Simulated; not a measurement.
# Cu2Ir4S8, BLYP: a self-consistent calculation at fixed positions

Program: an electronic-structure code (development build), plane waves with its own PAW datasets. The cell is a slab in vacuum. It was generated, and needn't be a real material.

## Input

Lengths are in Å, energies in eV and positions fractional. Keys for the starting density, mixing and convergence are left out.

```yaml
crystal:
  lattice:
    - [6.800179, 0.0, 0.0]
    - [0.118592, -6.936606, 0.0]
    - [0.0, 0.0, 21.13402449]
  atoms:
    - { symbol: Cu, position: [0.445966, 0.439392, 0.59780495] }
    - { symbol: Cu, position: [0.447564, 0.958704, 0.47338405] }
    - { symbol: Ir, position: [0.963426, 0.195085, 0.53017979] }
    - { symbol: Ir, position: [0.685341, 0.444905, 0.41561114] }
    - { symbol: Ir, position: [0.959689, 0.691422, 0.53864754] }
    - { symbol: Ir, position: [0.20831, 0.434709, 0.40994279] }
    - { symbol: S, position: [0.450624, 0.695537, 0.40219505] }
    - { symbol: S, position: [0.723007, 0.449207, 0.52057065] }
    - { symbol: S, position: [0.437055, 0.200737, 0.40346735] }
    - { symbol: S, position: [0.181778, 0.449575, 0.523297] }
    - { symbol: S, position: [0.948886, 0.203626, 0.42291648] }
    - { symbol: S, position: [0.716691, 0.960628, 0.54141656] }
    - { symbol: S, position: [0.932075, 0.684543, 0.42128125] }
    - { symbol: S, position: [0.198187, 0.947012, 0.53402999] }
kpoints:
  mp_grid: { grid: [3, 3, 1], shift: [0.5, 0.5, 0.0] }
magnetization:
  spin_polarized: true
scf:
  occupations: { method: methfessel_paxton, width: 0.1819 }
hamiltonian:
  pseudopotentials: { kind: paw }
  xc: blyp
efield:
  axis: 3
  dipole_correction: true
  amplitude: -0.17
basis:
  ecutwfc: 420
```

## Result

- Free energy: -68363.6505 eV per cell, -4883.1179 eV per atom (its zero depends on the PAW datasets)
- Energy extrapolated to zero smearing: -68363.6460 eV per cell
- Valence electrons: 154
- k-points at the start of the run: 5
- Spin: collinear, with every site's spin moment under 0.01 μB

Electrons near each atom are the smooth valence density's integral over a sphere (radii in Å: Cu 1.40, Ir 1.40, S 1.32). The spheres may overlap, only waves up to 11 Å⁻¹ are summed, and the values aren't ionic charges.

| Atom | Electrons |
|---|---|
| Cu 1 | 18.09 |
| Cu 2 | 18.86 |
| Ir 3 | 16.20 |
| Ir 4 | 16.11 |
| Ir 5 | 16.02 |
| Ir 6 | 16.00 |
| S 7 | 5.33 |
| S 8 | 5.61 |
| S 9 | 5.52 |
| S 10 | 5.62 |
| S 11 | 5.44 |
| S 12 | 5.37 |
| S 13 | 5.27 |
| S 14 | 5.51 |

Long-wave Fourier components of the smooth valence density, as its integral over the cell times exp(-iG·r), in electrons:

| h k l | d, Å | Re | Im |
|---|---|---|---|
| 0 0 1 | 21.134 | -139 | -10.5 |
| 0 0 2 | 10.567 | 98.7 | 15.5 |
| 0 0 3 | 7.045 | -48.5 | -12.5 |
| 0 1 0 | 6.937 | -28.2 | -13.8 |
| 1 0 0 | 6.799 | -4.70 | -4.46 |
| 0 1 1 | 6.591 | 18.9 | 14.3 |
| 0 1 -1 | 6.591 | 23.3 | 7.92 |
| 1 0 1 | 6.473 | 1.02 | 4.62 |
| 1 0 -1 | 6.473 | 1.89 | 1.34 |
| 0 1 2 | 5.799 | 1.00 | -9.10 |
| 0 1 -2 | 5.799 | -6.53 | 0.64 |
| 1 0 2 | 5.718 | 7.60 | -4.20 |
| 1 0 -2 | 5.718 | 5.59 | 5.52 |
| 0 0 4 | 5.284 | 4.66 | 3.33 |

This state isn't known to be the ground state.
